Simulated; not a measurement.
# BaCu2Sn2, PBE with spin-orbit coupling: a self-consistent calculation at fixed positions

Program: an electronic-structure code (development build), plane waves with its own PAW datasets. The cell is a known structure type with other elements put in, then strained and with its atoms displaced. It was generated, and needn't be a real material.

## Input

Lengths are in Å, energies in eV and positions fractional. Keys for the starting density, mixing and convergence are left out.

```yaml
crystal:
  lattice:
    - [-0.144723, 4.725576, 0.163049]
    - [4.668531, -0.144723, -0.043357]
    - [2.313058, 2.098056, -5.336029]
  atoms:
    - { symbol: Ba, position: [0.016027, 0.992213, 0.00134] }
    - { symbol: Cu, position: [0.7225, 0.260747, 0.536702], spin: 1, spin_axis: [0.37412, 0.33935, -0.86306] }
    - { symbol: Cu, position: [0.210031, 0.790256, 0.508917], spin: 1, spin_axis: [0.37412, 0.33935, -0.86306] }
    - { symbol: Sn, position: [0.362566, 0.349646, 0.266098] }
    - { symbol: Sn, position: [0.630705, 0.609556, 0.756053] }
kpoints:
  mp_grid: { grid: [4, 4, 4], shift: [0.0, 0.5, 0.5] }
magnetization:
  noncollinear: true
  spin_orbit: true
scf:
  occupations: { method: fermi_dirac }
hamiltonian:
  pseudopotentials: { kind: paw_fr }
  xc: pbe
basis:
  ecutwfc: 420
```

## Result

- Free energy: -31259.1897 eV per cell, -6251.8379 eV per atom (its zero depends on the PAW datasets)
- Energy extrapolated to zero smearing: -31259.1527 eV per cell
- Valence electrons: 76
- k-points at the start of the run: 64
- Spin: spinor wavefunctions, with every site's spin moment under 0.01 μB

Electrons near each atom are the smooth valence density's integral over a sphere (radii in Å: Ba 1.40, Cu 1.40, Sn 1.40). The spheres may overlap, only waves up to 11 Å⁻¹ are summed, and the values aren't ionic charges.

| Atom | Electrons |
|---|---|
| Ba 1 | 7.39 |
| Cu 2 | 18.46 |
| Cu 3 | 18.50 |
| Sn 4 | 12.38 |
| Sn 5 | 12.41 |

Long-wave Fourier components of the smooth valence density, as its integral over the cell times exp(-iG·r), in electrons:

| h k l | d, Å | Re | Im |
|---|---|---|---|
| 0 0 1 | 5.386 | -28.1 | 4.93 |
| 1 0 0 | 4.430 | -7.09 | -0.62 |
| 0 1 1 | 4.303 | -9.30 | -0.58 |
| 0 1 0 | 4.254 | -5.54 | -2.04 |
| 1 0 1 | 4.210 | -13.6 | -0.17 |
| 1 -1 0 | 3.418 | -6.22 | -13.7 |
| 1 1 1 | 3.217 | -8.92 | 3.91 |
| 1 -1 -1 | 2.970 | 27.6 | 13.9 |
| 1 0 -1 | 2.956 | 16.9 | 1.31 |
| 0 1 2 | 2.866 | 12.4 | 1.00 |
| 0 1 -1 | 2.823 | 9.26 | 2.55 |
| 1 -1 1 | 2.809 | 29.7 | 5.85 |
| 1 1 0 | 2.808 | 29.8 | 1.08 |
| 1 0 2 | 2.765 | 19.5 | -2.06 |

This state isn't known to be the ground state.
